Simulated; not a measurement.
# FePb2, PBE: a self-consistent calculation at fixed positions

Program: an electronic-structure code (development build), plane waves with its own PAW datasets. The cell is a known structure type with other elements put in, then strained and with its atoms displaced. It was generated, and needn't be a real material.

## Input

Lengths are in Å, energies in eV and positions fractional. Keys for the starting density, mixing and convergence are left out.

```yaml
crystal:
  lattice:
    - [1.845457, 2.959861, -0.054479]
    - [-1.939677, 3.014259, -0.042763]
    - [-0.019575, -0.093803, 6.108486]
  atoms:
    - { symbol: Fe, position: [0.004699, 0.984979, 0.989583] }
    - { symbol: Pb, position: [0.32076, 0.365276, 0.255233] }
    - { symbol: Pb, position: [0.680032, 0.649224, 0.766638] }
kpoints:
  mp_grid: { grid: [6, 6, 3], shift: [0.0, 0.0, 0.5] }
magnetization:
  spin_polarized: false
scf:
  occupations: { method: fermi_dirac }
  lower_state_search: "off"
hamiltonian:
  pseudopotentials: { kind: paw }
  xc: pbe
basis:
  ecutwfc: 420
```

## Result

- Free energy: -28290.8778 eV per cell, -9430.2926 eV per atom (its zero depends on the PAW datasets)
- Energy extrapolated to zero smearing: -28290.8114 eV per cell
- Valence electrons: 44
- k-points at the start of the run: 56
- Spin: not polarised

Electrons near each atom are the smooth valence density's integral over a sphere (radii in Å: Fe 1.40, Pb 1.40). The spheres may overlap, only waves up to 11 Å⁻¹ are summed, and the values aren't ionic charges.

| Atom | Electrons |
|---|---|
| Fe 1 | 16.02 |
| Pb 2 | 12.11 |
| Pb 3 | 12.24 |

Long-wave Fourier components of the smooth valence density, as its integral over the cell times exp(-iG·r), in electrons:

| h k l | d, Å | Re | Im |
|---|---|---|---|
| 0 0 1 | 6.106 | 15.5 | 0.91 |
| 0 1 0 | 3.241 | 1.87 | 1.60 |
| 1 0 0 | 3.153 | 5.14 | -0.34 |
| 0 0 2 | 3.053 | -3.56 | 3.61 |
| 1 1 0 | 2.985 | 5.06 | 1.08 |
| 0 1 -1 | 2.876 | 22.0 | 0.59 |
| 0 1 1 | 2.849 | -0.21 | 3.09 |
| 1 0 -1 | 2.828 | 23.4 | -0.23 |
| 1 0 1 | 2.776 | -1.60 | 1.31 |
| 1 1 -1 | 2.716 | -1.42 | -0.26 |
| 1 1 1 | 2.649 | 21.9 | 0.06 |
| 0 1 -2 | 2.235 | 16.2 | 0.29 |
| 1 0 -2 | 2.219 | 14.0 | -0.81 |
| 0 1 2 | 2.210 | 14.6 | 1.02 |

This state isn't known to be the ground state.
